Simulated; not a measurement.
# MnAg2O2H4, a composed functional: a self-consistent calculation at fixed positions

Program: an electronic-structure code (development build), plane waves with its own PAW datasets. The cell is a known structure type with other elements put in, at an estimated volume. It was generated, and needn't be a real material.

## Input

Lengths are in Å, energies in eV and positions fractional. Keys for the starting density, mixing and convergence are left out.

```yaml
crystal:
  lattice:
    - [3.542576, 4.207676, 0.0]
    - [3.542576, -4.207676, 0.0]
    - [0.53207, 0.0, -3.48933]
  atoms:
    - { symbol: Mn, position: [0.0, 0.0, 0.0] }
    - { symbol: Ag, position: [0.24089, 0.24089, 0.4415] }
    - { symbol: Ag, position: [0.75911, 0.75911, 0.5585] }
    - { symbol: O, position: [0.24432, 0.75568, 0.0] }
    - { symbol: O, position: [0.75568, 0.24432, 0.0] }
    - { symbol: H, position: [0.408189, 0.786764, 0.889308] }
    - { symbol: H, position: [0.213236, 0.591811, 0.110692] }
    - { symbol: H, position: [0.591811, 0.213236, 0.110692] }
    - { symbol: H, position: [0.786764, 0.408189, 0.889308] }
kpoints:
  mp_grid: { grid: [4, 4, 5], shift: [0.0, 0.0, 0.0] }
magnetization:
  spin_polarized: false
scf:
  occupations: { method: tetrahedron }
  lower_state_search: "off"
hamiltonian:
  pseudopotentials: { kind: paw }
  xc:
    exchange: { pbe: { weight: 1.0, kappa: 1.155, mu: 0.1865 } }
    correlation: pbesol
basis:
  ecutwfc: 420
```

## Result

- Free energy: -20240.0322 eV per cell, -2248.8925 eV per atom (its zero depends on the PAW datasets)
- Valence electrons: 69
- k-points at the start of the run: 27
- Spin: not polarised

Electrons near each atom are the smooth valence density's integral over a sphere (radii in Å: Mn 1.40, Ag 1.40, O 0.95, H 0.66). The spheres may overlap, only waves up to 11 Å⁻¹ are summed, and the values aren't ionic charges.

| Atom | Electrons |
|---|---|
| Mn 1 | 14.74 |
| Ag 2 | 18.15 |
| Ag 3 | 18.15 |
| O 4 | 6.08 |
| O 5 | 6.08 |
| H 6 | 1.17 |
| H 7 | 1.17 |
| H 8 | 1.17 |
| H 9 | 1.17 |

Long-wave Fourier components of the smooth valence density, as its integral over the cell times exp(-iG·r), in electrons:

| h k l | d, Å | Re | Im |
|---|---|---|---|
| 0 1 0 | 5.383 | 14.6 | 0.00 |
| 1 0 0 | 5.383 | 14.6 | 0.00 |
| 1 -1 0 | 4.208 | 30.5 | 0.00 |
| 1 1 0 | 3.502 | -5.84 | 0.00 |
| 0 0 1 | 3.489 | -3.31 | 0.00 |
| 0 1 1 | 3.096 | -0.62 | 0.00 |
| 1 0 1 | 3.096 | -0.62 | 0.00 |
| 0 1 -1 | 2.784 | 17.2 | 0.00 |
| 1 0 -1 | 2.784 | 17.2 | 0.00 |
| 0 2 0 | 2.692 | -22.2 | 0.00 |
| 2 0 0 | 2.692 | -22.2 | 0.00 |
| 1 -1 1 | 2.686 | -21.2 | 0.00 |
| 1 -1 -1 | 2.686 | -21.2 | 0.00 |
| 1 1 1 | 2.682 | 39.8 | 0.00 |

This state isn't known to be the ground state.
